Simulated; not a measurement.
# LiMgC2O6, PBE: a self-consistent calculation at fixed positions

Program: an electronic-structure code (development build), plane waves with its own PAW datasets. The cell is a known structure type with other elements put in, at an estimated volume. It was generated, and needn't be a real material.

## Input

Lengths are in Å, energies in eV and positions fractional. Keys for the starting density, mixing and convergence are left out.

```yaml
crystal:
  lattice:
    - [2.275338, 3.940997, 0.0]
    - [-2.275338, 3.940997, 0.0]
    - [0.0, -2.627332, 4.966657]
  atoms:
    - { symbol: Li, position: [0.0, 0.0, 0.0] }
    - { symbol: Mg, position: [0.5, 0.5, 0.5] }
    - { symbol: C, position: [0.2435, 0.2435, 0.7305] }
    - { symbol: C, position: [0.7565, 0.7565, 0.2695] }
    - { symbol: O, position: [0.7618, 0.7662, 0.8367] }
    - { symbol: O, position: [0.3087, 0.7618, 0.8367] }
    - { symbol: O, position: [0.7662, 0.3087, 0.8367] }
    - { symbol: O, position: [0.2382, 0.2338, 0.1633] }
    - { symbol: O, position: [0.6913, 0.2382, 0.1633] }
    - { symbol: O, position: [0.2338, 0.6913, 0.1633] }
kpoints:
  mp_grid: { grid: [5, 5, 4], shift: [0.5, 0.5, 0.0] }
magnetization:
  spin_polarized: false
scf:
  occupations: { method: fermi_dirac }
  lower_state_search: "off"
hamiltonian:
  pseudopotentials: { kind: paw }
  xc: pbe
basis:
  ecutwfc: 420
```

## Result

- Free energy: -6003.2351 eV per cell, -600.3235 eV per atom (its zero depends on the PAW datasets)
- Energy extrapolated to zero smearing: -6003.0570 eV per cell
- Valence electrons: 57
- k-points at the start of the run: 51
- Spin: not polarised

Electrons near each atom are the smooth valence density's integral over a sphere (radii in Å: Li 1.40, Mg 1.40, C 1.06, O 0.95). The spheres may overlap, only waves up to 11 Å⁻¹ are summed, and the values aren't ionic charges.

| Atom | Electrons |
|---|---|
| Li 1 | 9.13 |
| Mg 2 | 9.77 |
| C 3 | 2.84 |
| C 4 | 2.84 |
| O 5 | 5.40 |
| O 6 | 5.40 |
| O 7 | 5.40 |
| O 8 | 5.40 |
| O 9 | 5.40 |
| O 10 | 5.40 |

Long-wave Fourier components of the smooth valence density, as its integral over the cell times exp(-iG·r), in electrons:

| h k l | d, Å | Re | Im |
|---|---|---|---|
| 0 0 1 | 4.967 | 9.82 | 0.00 |
| 0 1 0 | 3.810 | -7.13 | 0.00 |
| 1 0 0 | 3.810 | -7.13 | 0.00 |
| 1 1 -1 | 3.810 | -7.13 | 0.00 |
| 0 1 -1 | 3.484 | 12.6 | 0.00 |
| 1 0 -1 | 3.484 | 12.6 | 0.00 |
| 1 1 0 | 3.484 | 12.6 | 0.00 |
| 0 1 1 | 2.707 | 4.03 | 0.00 |
| 1 0 1 | 2.707 | 4.03 | 0.00 |
| 1 1 -2 | 2.707 | 4.03 | 0.00 |
| 0 0 2 | 2.483 | -5.31 | 0.00 |
| 1 1 1 | 2.377 | 3.38 | 0.00 |
| 0 1 -2 | 2.377 | 3.38 | 0.00 |
| 1 0 -2 | 2.377 | 3.38 | 0.00 |

This state isn't known to be the ground state.
